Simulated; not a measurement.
# Rb2O4Yb2, PBE +U: a self-consistent calculation at fixed positions

Program: an electronic-structure code (development build), plane waves with its own PAW datasets. The cell matches entry 1528052 of the Crystallography Open Database, at 1.045 times its volume per atom.

## Input

Lengths are in Å, energies in eV and positions fractional. Keys for the starting density, mixing and convergence are left out.

```yaml
crystal:
  lattice:
    - [0.0, 1.99766748, 13.01499499]
    - [-1.73003467, -0.99883374, 13.01499499]
    - [1.73003467, -0.99883374, 13.01499499]
  atoms:
    - { symbol: Rb, position: [0.0, 0.0, 0.0] }
    - { symbol: Rb, position: [0.5, 0.5, 0.5] }
    - { symbol: O, position: [0.1115, 0.1115, 0.1115] }
    - { symbol: O, position: [0.6115, 0.6115, 0.6115] }
    - { symbol: O, position: [0.3885, 0.3885, 0.3885] }
    - { symbol: O, position: [0.8885, 0.8885, 0.8885] }
    - { symbol: Yb, position: [0.25, 0.25, 0.25], spin: 1.0 }
    - { symbol: Yb, position: [0.75, 0.75, 0.75], spin: -1.0 }
  symmetry: { detect: false, time_reversal: true }
kpoints:
  mp_grid: { grid: [6, 6, 6], shift: [0.0, 0.0, 0.0] }
magnetization:
  spin_polarized: true
scf:
  occupations: { method: methfessel_paxton, width: 0.0152 }
  lower_state_search: "off"
hamiltonian:
  pseudopotentials: { kind: paw }
  xc: pbe
  hubbard:
    projectors: all-electron-ortho-atomic
    sites: [{ species: Yb, l: f, u_eff: 4.79 }]
basis:
  ecutwfc: 420
```

## Result

- Free energy: -36402.3041 eV per cell, -4550.2880 eV per atom (its zero depends on the PAW datasets)
- Energy extrapolated to zero smearing: -36402.3041 eV per cell
- Valence electrons: 90
- k-points at the start of the run: 112
- Spin: collinear
- Total spin moment of the cell: about 0.0 μB

Electrons near each atom are the smooth valence density's integral over a sphere (radii in Å: Rb 1.40, O 0.95, Yb 1.40). The spheres may overlap, only waves up to 11 Å⁻¹ are summed, and the values aren't ionic charges. The spin moments are the program's own, from other spheres that don't overlap.

| Atom | Electrons | Spin moment, μB |
|---|---|---|
| Rb 1 | 7.52 | 0.00 |
| Rb 2 | 7.52 | 0.00 |
| O 3 | 5.67 | -0.03 |
| O 4 | 5.67 | 0.03 |
| O 5 | 5.67 | -0.03 |
| O 6 | 5.67 | 0.03 |
| Yb 7 | 22.10 | 0.94 |
| Yb 8 | 22.10 | -0.94 |

Long-wave Fourier components of the smooth valence density, as the integral over the cell of the density times exp(-iG·r), in electrons:

| h k l | d, Å | Re | Im |
|---|---|---|---|
| 2 2 2 | 6.508 | -39.9 | 0.00 |
| 4 4 4 | 3.254 | 33.0 | 0.00 |
| 1 0 1 | 2.962 | -21.0 | 0.00 |
| 1 1 0 | 2.962 | -21.0 | 0.00 |
| 0 1 1 | 2.962 | -21.0 | 0.00 |
| 1 2 1 | 2.865 | 22.7 | 0.00 |
| 1 1 2 | 2.865 | 22.7 | 0.00 |
| 2 1 1 | 2.865 | 22.7 | 0.00 |
| 3 3 2 | 2.554 | 48.5 | 0.00 |
| 3 2 3 | 2.554 | 48.5 | 0.00 |
| 2 3 3 | 2.554 | 48.5 | 0.00 |
| 3 4 3 | 2.377 | -10.8 | 0.00 |
| 3 3 4 | 2.377 | -10.8 | 0.00 |
| 4 3 3 | 2.377 | -10.8 | 0.00 |

This state isn't known to be the ground state.
